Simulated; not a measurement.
# NiAuO2, LDA +U with spin-orbit coupling: a self-consistent calculation at fixed positions

Program: an electronic-structure code (development build), plane waves with its own PAW datasets. The cell is a known structure type with other elements put in, then strained and with its atoms displaced. It was generated, and needn't be a real material.

## Input

Lengths are in Å, energies in eV and positions fractional. Keys for the starting density, mixing and convergence are left out.

```yaml
crystal:
  lattice:
    - [2.94255, 0.006027, -0.022049]
    - [-1.466055, 2.502216, 0.010822]
    - [-0.049418, -1.670638, 6.144479]
  atoms:
    - { symbol: Ni, position: [0.594077, 0.036962, 0.497894], spin: 2, spin_axis: [-0.27476, -0.78781, -0.55124] }
    - { symbol: Au, position: [0.979127, 0.977384, 0.003389] }
    - { symbol: O, position: [0.048948, 0.257448, 0.371943] }
    - { symbol: O, position: [0.938473, 0.823045, 0.630411] }
kpoints:
  mp_grid: { grid: [7, 7, 3], shift: [0.0, 0.0, 0.0] }
magnetization:
  noncollinear: true
  spin_orbit: true
scf:
  occupations: { method: fermi_dirac, width: 0.0897 }
hamiltonian:
  pseudopotentials: { kind: paw_fr }
  xc: lda
  hubbard:
    projectors: all-electron-ortho-atomic
    sites: [{ species: Ni, l: d, u_eff: 5.65 }]
basis:
  ecutwfc: 420
```

## Result

- Free energy: -19777.1398 eV per cell, -4944.2850 eV per atom (its zero depends on the PAW datasets)
- Energy extrapolated to zero smearing: -19777.1319 eV per cell
- Valence electrons: 49
- k-points at the start of the run: 147
- Spin: spinor wavefunctions
- Total spin moment of the cell: about (0.2, -0.9, 0.2) μB

Electrons near each atom are the smooth valence density's integral over a sphere (radii in Å: Ni 1.38, Au 1.40, O 0.95). The spheres may overlap, only waves up to 11 Å⁻¹ are summed, and the values aren't ionic charges. The spin moments are the program's own, under a smooth weight round each atom that overlaps its neighbours', so an atom can show some of a neighbour's spin and they needn't add up to the total.

| Atom | Electrons | Spin moment (x, y, z), μB |
|---|---|---|
| Ni 1 | 20.13 | 0.14, -0.77, 0.13 |
| Au 2 | 17.69 | 0.00, -0.01, 0.00 |
| O 3 | 5.95 | 0.04, -0.22, 0.04 |
| O 4 | 5.70 | 0.04, -0.22, 0.04 |

Eigenvalues of the Hubbard occupation matrices (spin and orbital together):

- Ni 1 3d: 0.33 0.47 0.59 0.96 0.97 0.98 0.98 0.99 0.99 0.99

Long-wave Fourier components of the smooth valence density, as its integral over the cell times exp(-iG·r), in electrons:

| h k l | d, Å | Re | Im |
|---|---|---|---|
| 0 0 1 | 6.144 | -7.52 | -0.51 |
| 0 0 2 | 3.072 | 25.0 | -0.15 |
| 1 0 0 | 2.514 | 6.66 | 8.38 |
| 1 -1 0 | 2.513 | 2.08 | 5.35 |
| 0 1 -1 | 2.482 | 1.81 | 3.47 |
| 1 0 -1 | 2.458 | 16.3 | -5.53 |
| 1 -1 1 | 2.434 | 22.4 | -3.81 |
| 0 1 0 | 2.417 | 22.2 | -1.85 |
| 1 -1 -1 | 2.232 | 12.5 | -6.03 |
| 1 0 1 | 2.213 | 11.6 | -5.50 |
| 0 1 -2 | 2.201 | 12.5 | 0.20 |
| 1 0 -2 | 2.105 | -3.83 | 7.44 |
| 1 -1 2 | 2.075 | -7.96 | 1.61 |
| 0 1 1 | 2.072 | -8.17 | 4.61 |

This state isn't known to be the ground state.
